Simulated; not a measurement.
# BaCu2Ge2O8, r2SCAN: a self-consistent calculation at fixed positions

Program: an electronic-structure code (development build), plane waves with its own PAW datasets. The cell is a known structure type with other elements put in, at an estimated volume. It was generated, and needn't be a real material.

## Input

Lengths are in Å, energies in eV and positions fractional. Keys for the starting density, mixing and convergence are left out.

```yaml
crystal:
  lattice:
    - [4.9295008, 0.0, 0.0]
    - [-2.4647504, 4.26907387, 0.0]
    - [0.0, -2.84604561, 7.70913099]
  atoms:
    - { symbol: Ba, position: [0.0, 0.0, 0.0] }
    - { symbol: Cu, position: [0.17014, 0.34028, 0.51042] }
    - { symbol: Cu, position: [0.82986, 0.65972, 0.48958] }
    - { symbol: Ge, position: [0.42524, 0.85058, 0.27582] }
    - { symbol: Ge, position: [0.57476, 0.14942, 0.72418] }
    - { symbol: O, position: [0.35475, 0.7096, 0.06435] }
    - { symbol: O, position: [0.64525, 0.2904, 0.93565] }
    - { symbol: O, position: [0.13106, 0.56702, 0.34428] }
    - { symbol: O, position: [0.77726, 0.90832, 0.34428] }
    - { symbol: O, position: [0.43596, 0.21322, 0.34428] }
    - { symbol: O, position: [0.86894, 0.43298, 0.65572] }
    - { symbol: O, position: [0.22274, 0.09168, 0.65572] }
    - { symbol: O, position: [0.56404, 0.78678, 0.65572] }
kpoints:
  mp_grid: { grid: [4, 5, 3], shift: [0.0, 0.0, 0.5] }
magnetization:
  spin_polarized: false
scf:
  occupations: { method: cold, width: 0.0175 }
  lower_state_search: "off"
hamiltonian:
  pseudopotentials: { kind: paw }
  xc: r2scan
basis:
  ecutwfc: 500
```

## Result

- Free energy: -32377.8097 eV per cell, -2490.6007 eV per atom (its zero depends on the PAW datasets)
- Energy extrapolated to zero smearing: -32377.8098 eV per cell
- Valence electrons: 124
- k-points at the start of the run: 31
- Spin: not polarised

Electrons near each atom are the smooth valence density's integral over a sphere (radii in Å: Ba 1.40, Cu 1.40, Ge 1.40, O 0.95). The spheres may overlap, only waves up to 11 Å⁻¹ are summed, and the values aren't ionic charges.

| Atom | Electrons |
|---|---|
| Ba 1 | 7.29 |
| Cu 2 | 18.77 |
| Cu 3 | 18.77 |
| Ge 4 | 16.31 |
| Ge 5 | 16.31 |
| O 6 | 5.80 |
| O 7 | 5.80 |
| O 8 | 5.81 |
| O 9 | 5.81 |
| O 10 | 5.81 |
| O 11 | 5.81 |
| O 12 | 5.81 |
| O 13 | 5.81 |

Long-wave Fourier components of the smooth valence density, as its integral over the cell times exp(-iG·r), in electrons:

| h k l | d, Å | Re | Im |
|---|---|---|---|
| 0 0 1 | 7.709 | -40.5 | 0.00 |
| 0 1 -1 | 4.198 | -5.91 | 0.00 |
| 1 0 0 | 4.198 | -5.91 | 0.00 |
| 1 -1 0 | 4.198 | -5.92 | 0.00 |
| 0 1 0 | 4.005 | -0.24 | 0.00 |
| 1 0 -1 | 4.005 | -0.24 | 0.00 |
| 1 -1 1 | 4.005 | -0.26 | 0.00 |
| 0 0 2 | 3.855 | 11.7 | 0.00 |
| 1 0 1 | 3.434 | -24.0 | 0.00 |
| 1 -1 -1 | 3.434 | -24.0 | 0.00 |
| 0 1 -2 | 3.434 | -24.0 | 0.00 |
| 0 1 1 | 3.137 | 35.0 | 0.00 |
| 1 0 -2 | 3.137 | 35.0 | 0.00 |
| 1 -1 2 | 3.137 | 35.0 | 0.00 |

This state isn't known to be the ground state.
